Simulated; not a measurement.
# Rh8CSr3, PBE: a self-consistent calculation at fixed positions

Program: an electronic-structure code (development build), plane waves with its own PAW datasets. The cell is a crystal's, with a point defect. It was generated, and needn't be a real material.

## Input

Lengths are in Å, energies in eV and positions fractional. Keys for the starting density, mixing and convergence are left out.

```yaml
crystal:
  lattice:
    - [-7.029008, 3.924562, 3.187228]
    - [3.685336, -0.125291, 3.654184]
    - [3.424673, 3.609527, 0.135372]
  atoms:
    - { symbol: Rh, position: [0.312202, 0.956353, 0.927324] }
    - { symbol: Rh, position: [0.810766, 0.450662, 0.418373] }
    - { symbol: Rh, position: [0.062535, 0.70388, 0.674846] }
    - { symbol: Rh, position: [0.569737, 0.198216, 0.176121] }
    - { symbol: Rh, position: [0.31635, 0.93802, 0.433189] }
    - { symbol: Rh, position: [0.799754, 0.417945, 0.935814] }
    - { symbol: Rh, position: [0.317885, 0.423823, 0.961496] }
    - { symbol: Rh, position: [0.824679, 0.958344, 0.416698] }
    - { symbol: C, position: [0.002766, 0.006558, 0.002509] }
    - { symbol: Sr, position: [0.509203, 0.508337, 0.500189] }
    - { symbol: Sr, position: [0.117456, 0.386819, 0.374329] }
    - { symbol: Sr, position: [0.630034, 0.892273, 0.839658] }
kpoints:
  mp_grid: { grid: [3, 4, 4], shift: [0.5, 0.5, 0.0] }
magnetization:
  spin_polarized: false
scf:
  occupations: { method: fermi_dirac }
  lower_state_search: "off"
hamiltonian:
  pseudopotentials: { kind: paw }
  xc: pbe
basis:
  ecutwfc: 420
```

## Result

- Free energy: -62097.9473 eV per cell, -5174.8289 eV per atom (its zero depends on the PAW datasets)
- Energy extrapolated to zero smearing: -62097.7603 eV per cell
- Valence electrons: 170
- k-points at the start of the run: 24
- Spin: not polarised

Electrons near each atom are the smooth valence density's integral over a sphere (radii in Å: Rh 1.40, C 1.06, Sr 1.40). The spheres may overlap, only waves up to 11 Å⁻¹ are summed, and the values aren't ionic charges.

| Atom | Electrons |
|---|---|
| Rh 1 | 16.65 |
| Rh 2 | 16.67 |
| Rh 3 | 16.52 |
| Rh 4 | 16.96 |
| Rh 5 | 16.78 |
| Rh 6 | 16.87 |
| Rh 7 | 16.58 |
| Rh 8 | 16.58 |
| C 9 | 3.04 |
| Sr 10 | 8.50 |
| Sr 11 | 8.41 |
| Sr 12 | 8.49 |

Long-wave Fourier components of the smooth valence density, as its integral over the cell times exp(-iG·r), in electrons:

| h k l | d, Å | Re | Im |
|---|---|---|---|
| 1 0 0 | 8.158 | -5.42 | 1.95 |
| 0 1 0 | 4.371 | -1.09 | -4.55 |
| 1 -1 0 | 4.350 | -26.4 | -27.9 |
| 0 0 1 | 4.328 | -3.01 | -3.54 |
| 1 -1 -1 | 4.295 | -3.36 | -1.07 |
| 0 1 1 | 4.160 | -27.3 | -25.7 |
| 2 0 0 | 4.079 | -27.4 | 23.2 |
| 1 0 -1 | 3.942 | -30.1 | -19.9 |
| 1 0 1 | 3.714 | -4.67 | -1.68 |
| 2 -1 -1 | 3.520 | -4.86 | -0.16 |
| 1 1 0 | 3.494 | 1.38 | 0.15 |
| 2 -1 0 | 3.463 | -3.54 | -0.73 |
| 1 1 1 | 3.307 | -0.91 | 0.72 |
| 2 0 -1 | 3.081 | -9.78 | -1.27 |

This state isn't known to be the ground state.
